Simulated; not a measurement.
# Li2CaF8HfS, r2SCAN: a self-consistent calculation at fixed positions

Program: an electronic-structure code (development build), plane waves with its own PAW datasets. The cell is a crystal's, with a point defect. It was generated, and needn't be a real material.

## Input

Lengths are in Å, energies in eV and positions fractional. Keys for the starting density, mixing and convergence are left out.

```yaml
crystal:
  lattice:
    - [0.06975, 5.453701, 0.082711]
    - [5.213433, 0.06975, -0.018612]
    - [2.660772, 2.676486, -5.168855]
  atoms:
    - { symbol: Li, position: [0.506544, 0.510513, 0.990911] }
    - { symbol: Ca, position: [0.015663, 0.007519, 0.983741] }
    - { symbol: F, position: [0.56865, 0.696689, 0.185115] }
    - { symbol: F, position: [0.270563, 0.712941, 0.858097] }
    - { symbol: F, position: [0.288158, 0.161812, 0.143337] }
    - { symbol: F, position: [0.870123, 0.461586, 0.800068] }
    - { symbol: F, position: [0.016651, 0.599372, 0.349013] }
    - { symbol: F, position: [0.381305, 0.353127, 0.639676] }
    - { symbol: F, position: [0.629151, 0.043078, 0.359945] }
    - { symbol: F, position: [0.980115, 0.958983, 0.640009] }
    - { symbol: Hf, position: [0.238001, 0.749645, 0.471966] }
    - { symbol: Li, position: [0.724926, 0.245117, 0.526033] }
    - { symbol: S, position: [0.431165, 0.271156, 0.3754] }
kpoints:
  mp_grid: { grid: [4, 4, 4], shift: [0.0, 0.0, 0.0] }
magnetization:
  spin_polarized: false
scf:
  occupations: { method: fermi_dirac }
  lower_state_search: "off"
hamiltonian:
  pseudopotentials: { kind: paw }
  xc: r2scan
basis:
  ecutwfc: 500
```

## Result

- Free energy: -25357.9152 eV per cell, -1950.6089 eV per atom (its zero depends on the PAW datasets)
- Energy extrapolated to zero smearing: -25357.8553 eV per cell
- Valence electrons: 104
- k-points at the start of the run: 36
- Spin: not polarised

Electrons near each atom are the smooth valence density's integral over a sphere (radii in Å: Li 1.40, Ca 1.40, F 0.96, Hf 1.40, S 1.32). The spheres may overlap, only waves up to 11 Å⁻¹ are summed, and the values aren't ionic charges.

| Atom | Electrons |
|---|---|
| Li 1 | 4.18 |
| Ca 2 | 8.47 |
| F 3 | 6.83 |
| F 4 | 6.75 |
| F 5 | 6.78 |
| F 6 | 6.77 |
| F 7 | 6.79 |
| F 8 | 6.86 |
| F 9 | 6.93 |
| F 10 | 6.83 |
| Hf 11 | 24.21 |
| Li 12 | 3.51 |
| S 13 | 6.72 |

Long-wave Fourier components of the smooth valence density, as its integral over the cell times exp(-iG·r), in electrons:

| h k l | d, Å | Re | Im |
|---|---|---|---|
| 0 0 1 | 5.199 | -20.5 | -5.77 |
| 1 0 0 | 4.891 | 2.45 | -26.7 |
| 1 0 1 | 4.766 | 0.70 | 26.4 |
| 0 1 1 | 4.674 | 4.70 | -17.6 |
| 0 1 0 | 4.645 | 1.27 | 18.5 |
| 1 1 1 | 3.817 | -10.3 | -6.11 |
| 1 -1 0 | 3.718 | -11.6 | -7.97 |
| 1 1 0 | 3.101 | 21.1 | 7.80 |
| 1 -1 -1 | 3.064 | 22.2 | 0.08 |
| 1 1 2 | 3.053 | 22.0 | 9.43 |
| 1 -1 1 | 2.986 | 24.6 | 6.44 |
| 1 0 -1 | 2.967 | 1.22 | 0.51 |
| 0 1 2 | 2.897 | -4.73 | 4.84 |
| 1 0 2 | 2.884 | 4.67 | -11.3 |

This state isn't known to be the ground state.
